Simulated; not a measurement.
# I6Tl2Pb2, a composed functional: a self-consistent calculation at fixed positions

Program: an electronic-structure code (development build), plane waves with its own PAW datasets. The cell is a slab in vacuum. It was generated, and needn't be a real material.

## Input

Lengths are in Å, energies in eV and positions fractional. Keys for the starting density, mixing and convergence are left out.

```yaml
crystal:
  lattice:
    - [4.662454, 0.0, 0.0]
    - [-2.122242, 7.452645, 0.0]
    - [0.0, 0.0, 21.959093]
  atoms:
    - { symbol: I, position: [0.952751, 0.088772, 0.492597] }
    - { symbol: I, position: [0.874475, 0.822509, 0.220493] }
    - { symbol: Tl, position: [0.628827, 0.444348, 0.485996] }
    - { symbol: Tl, position: [0.229397, 0.484308, 0.231512] }
    - { symbol: I, position: [0.367736, 0.696016, 0.060596] }
    - { symbol: I, position: [0.577704, 0.242445, 0.32561] }
    - { symbol: I, position: [0.599949, 0.289454, 0.111565] }
    - { symbol: I, position: [0.31397, 0.648715, 0.381991] }
    - { symbol: Pb, position: [0.953209, 0.967569, 0.076166] }
    - { symbol: Pb, position: [0.954673, 0.941912, 0.353095] }
kpoints:
  mp_grid: { grid: [4, 3, 1], shift: [0.0, 0.5, 0.0] }
magnetization:
  spin_polarized: false
scf:
  occupations: { method: gaussian, width: 0.2587 }
  lower_state_search: "off"
hamiltonian:
  pseudopotentials: { kind: paw }
  xc: { exchange: { rpw86: 0.68, b88: 0.32 }, correlation: pbesol }
basis:
  ecutwfc: 420
```

## Result

- Free energy: -92450.4375 eV per cell, -9245.0437 eV per atom (its zero depends on the PAW datasets)
- Energy extrapolated to zero smearing: -92450.4375 eV per cell
- Valence electrons: 156
- k-points at the start of the run: 7
- Spin: not polarised

Electrons near each atom are the smooth valence density's integral over a sphere (radii in Å: I 1.40, Tl 1.40, Pb 1.40). The spheres may overlap, only waves up to 11 Å⁻¹ are summed, and the values aren't ionic charges.

| Atom | Electrons |
|---|---|
| I 1 | 15.05 |
| I 2 | 15.09 |
| Tl 3 | 11.10 |
| Tl 4 | 11.12 |
| I 5 | 15.08 |
| I 6 | 15.07 |
| I 7 | 15.05 |
| I 8 | 15.09 |
| Pb 9 | 11.80 |
| Pb 10 | 11.83 |

Long-wave Fourier components of the smooth valence density, as the integral over the cell of the density times exp(-iG·r), in electrons:

| h k l | d, Å | Re | Im |
|---|---|---|---|
| 0 0 1 | 21.959 | -12.7 | -91.9 |
| 0 0 2 | 10.979 | 11.7 | -1.03 |
| 0 1 0 | 7.453 | 3.95 | 3.96 |
| 0 0 3 | 7.320 | -2.19 | -35.2 |
| 0 1 1 | 7.057 | 6.40 | 14.1 |
| 0 1 -1 | 7.057 | -6.94 | 13.7 |
| 0 1 2 | 6.166 | 4.65 | -5.89 |
| 0 1 -2 | 6.166 | 5.71 | -4.61 |
| 0 0 4 | 5.490 | -1.06 | -25.7 |
| 0 1 3 | 5.222 | 6.84 | 10.1 |
| 0 1 -3 | 5.222 | 0.59 | 17.5 |
| 1 0 0 | 4.484 | -0.58 | 8.45 |
| 0 1 4 | 4.420 | -9.87 | -11.2 |
| 0 1 -4 | 4.420 | 5.12 | 12.7 |

This state isn't known to be the ground state.
